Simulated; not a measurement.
# TeCu2Na2O6, PBE: a self-consistent calculation at fixed positions

Program: an electronic-structure code (development build), plane waves with its own PAW datasets. The cell is strained, with displaced atoms. It was generated, and needn't be a real material.

## Input

Lengths are in Å, energies in eV and positions fractional. Keys for the starting density, mixing and convergence are left out.

```yaml
crystal:
  lattice:
    - [2.924217, 4.519487, -0.063071]
    - [2.729133, -4.391174, 0.087884]
    - [2.344907, 0.148342, -5.308113]
  atoms:
    - { symbol: Te, position: [0.99215, 0.9434, 0.980871] }
    - { symbol: Cu, position: [0.616161, 0.324585, 0.024747] }
    - { symbol: Cu, position: [0.350949, 0.695802, 0.986543] }
    - { symbol: Na, position: [0.171504, 0.804936, 0.508785] }
    - { symbol: Na, position: [0.769632, 0.171034, 0.504085] }
    - { symbol: O, position: [0.338933, 0.044644, 0.771234] }
    - { symbol: O, position: [0.95235, 0.646773, 0.224682] }
    - { symbol: O, position: [0.619927, 0.970783, 0.223482] }
    - { symbol: O, position: [0.025997, 0.358245, 0.776598] }
    - { symbol: O, position: [0.776147, 0.771931, 0.847725] }
    - { symbol: O, position: [0.255082, 0.23842, 0.145167] }
kpoints:
  mp_grid: { grid: [4, 4, 4], shift: [0.0, 0.5, 0.0] }
magnetization:
  spin_polarized: false
scf:
  occupations: { method: fermi_dirac }
  lower_state_search: "off"
hamiltonian:
  pseudopotentials: { kind: paw }
  xc: pbe
basis:
  ecutwfc: 420
```

## Result

- Free energy: -26599.5007 eV per cell, -2418.1364 eV per atom (its zero depends on the PAW datasets)
- Energy extrapolated to zero smearing: -26599.3994 eV per cell
- Valence electrons: 108
- k-points at the start of the run: 32
- Spin: not polarised

Electrons near each atom are the smooth valence density's integral over a sphere (radii in Å: Te 1.40, Cu 1.40, Na 1.40, O 0.95). The spheres may overlap, only waves up to 11 Å⁻¹ are summed, and the values aren't ionic charges.

| Atom | Electrons |
|---|---|
| Te 1 | 16.42 |
| Cu 2 | 19.24 |
| Cu 3 | 18.57 |
| Na 4 | 8.59 |
| Na 5 | 8.50 |
| O 6 | 5.89 |
| O 7 | 5.81 |
| O 8 | 5.59 |
| O 9 | 5.55 |
| O 10 | 6.10 |
| O 11 | 5.73 |

Long-wave Fourier components of the smooth valence density, as its integral over the cell times exp(-iG·r), in electrons:

| h k l | d, Å | Re | Im |
|---|---|---|---|
| 0 0 1 | 5.316 | 40.9 | 1.10 |
| 1 0 0 | 4.530 | -1.35 | -1.22 |
| 1 -1 0 | 4.450 | -12.1 | -8.89 |
| 0 1 0 | 4.426 | 9.16 | 4.94 |
| 1 0 1 | 4.317 | -8.64 | 1.94 |
| 0 1 1 | 4.119 | -8.94 | 6.40 |
| 1 -1 1 | 3.473 | 8.71 | -2.66 |
| 1 -1 -1 | 3.355 | 15.0 | -5.67 |
| 0 1 -1 | 2.962 | -5.34 | 1.51 |
| 1 0 -1 | 2.954 | -17.4 | -6.38 |
| 1 1 1 | 2.812 | 24.4 | 2.86 |
| 1 0 2 | 2.780 | -10.1 | 3.44 |
| 0 1 2 | 2.696 | -12.3 | 6.84 |
| 0 0 2 | 2.658 | 29.0 | -1.15 |

This state isn't known to be the ground state.
